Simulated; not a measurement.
# Rh4Pr2, a composed functional: a self-consistent calculation at fixed positions

Program: an electronic-structure code (development build), plane waves with its own PAW datasets. The cell matches entry 1538206 of the Crystallography Open Database, at 1.031 times its volume per atom.

## Input

Lengths are in Å, energies in eV and positions fractional. Keys for the starting density, mixing and convergence are left out.

```yaml
crystal:
  lattice:
    - [0.0, 3.82973897, 3.82973897]
    - [3.82973897, 0.0, 3.82973897]
    - [3.82973897, 3.82973897, 0.0]
  atoms:
    - { symbol: Rh, position: [0.625, 0.625, 0.625] }
    - { symbol: Rh, position: [0.125, 0.625, 0.625] }
    - { symbol: Rh, position: [0.625, 0.625, 0.125] }
    - { symbol: Rh, position: [0.625, 0.125, 0.625] }
    - { symbol: Pr, position: [0.0, 0.0, 0.0] }
    - { symbol: Pr, position: [0.25, 0.25, 0.25] }
kpoints:
  mp_grid: { grid: [4, 4, 4], shift: [0.0, 0.0, 0.0] }
magnetization:
  spin_polarized: false
scf:
  occupations: { method: fermi_dirac }
  lower_state_search: "off"
hamiltonian:
  pseudopotentials: { kind: paw }
  xc: { exchange: { rpw86: 0.87, pbe: 0.13 }, correlation: pbesol }
basis:
  ecutwfc: 420
```

## Result

- Free energy: -39795.2376 eV per cell, -6632.5396 eV per atom (its zero depends on the PAW datasets)
- Energy extrapolated to zero smearing: -39794.8759 eV per cell
- Valence electrons: 94
- k-points at the start of the run: 8
- Spin: not polarised

Electrons near each atom are the smooth valence density's integral over a sphere (radii in Å: Rh 1.40, Pr 1.40). The spheres may overlap, only waves up to 11 Å⁻¹ are summed, and the values aren't ionic charges.

| Atom | Electrons |
|---|---|
| Rh 1 | 16.32 |
| Rh 2 | 16.32 |
| Rh 3 | 16.32 |
| Rh 4 | 16.32 |
| Pr 5 | 10.53 |
| Pr 6 | 10.53 |

Long-wave Fourier components of the smooth valence density, as its integral over the cell times exp(-iG·r), in electrons:

| h k l | d, Å | Re | Im |
|---|---|---|---|
| 0 0 1 | 4.422 | -10.8 | 10.8 |
| 0 1 0 | 4.422 | -10.8 | 10.8 |
| 1 0 0 | 4.422 | -10.8 | 10.8 |
| 1 1 1 | 4.422 | -10.8 | -10.8 |
| 0 1 -1 | 2.708 | 9.39 | 0.00 |
| 1 0 -1 | 2.708 | 9.39 | 0.00 |
| 1 1 2 | 2.708 | 9.39 | 0.00 |
| 1 2 1 | 2.708 | 9.39 | 0.00 |
| 1 -1 0 | 2.708 | 9.39 | 0.00 |
| 2 1 1 | 2.708 | 9.39 | 0.00 |
| 0 1 2 | 2.309 | 15.1 | 15.1 |
| 0 2 1 | 2.309 | 15.1 | 15.1 |
| 1 0 2 | 2.309 | 15.1 | 15.1 |
| 1 1 -1 | 2.309 | 15.1 | -15.1 |

This state isn't known to be the ground state.
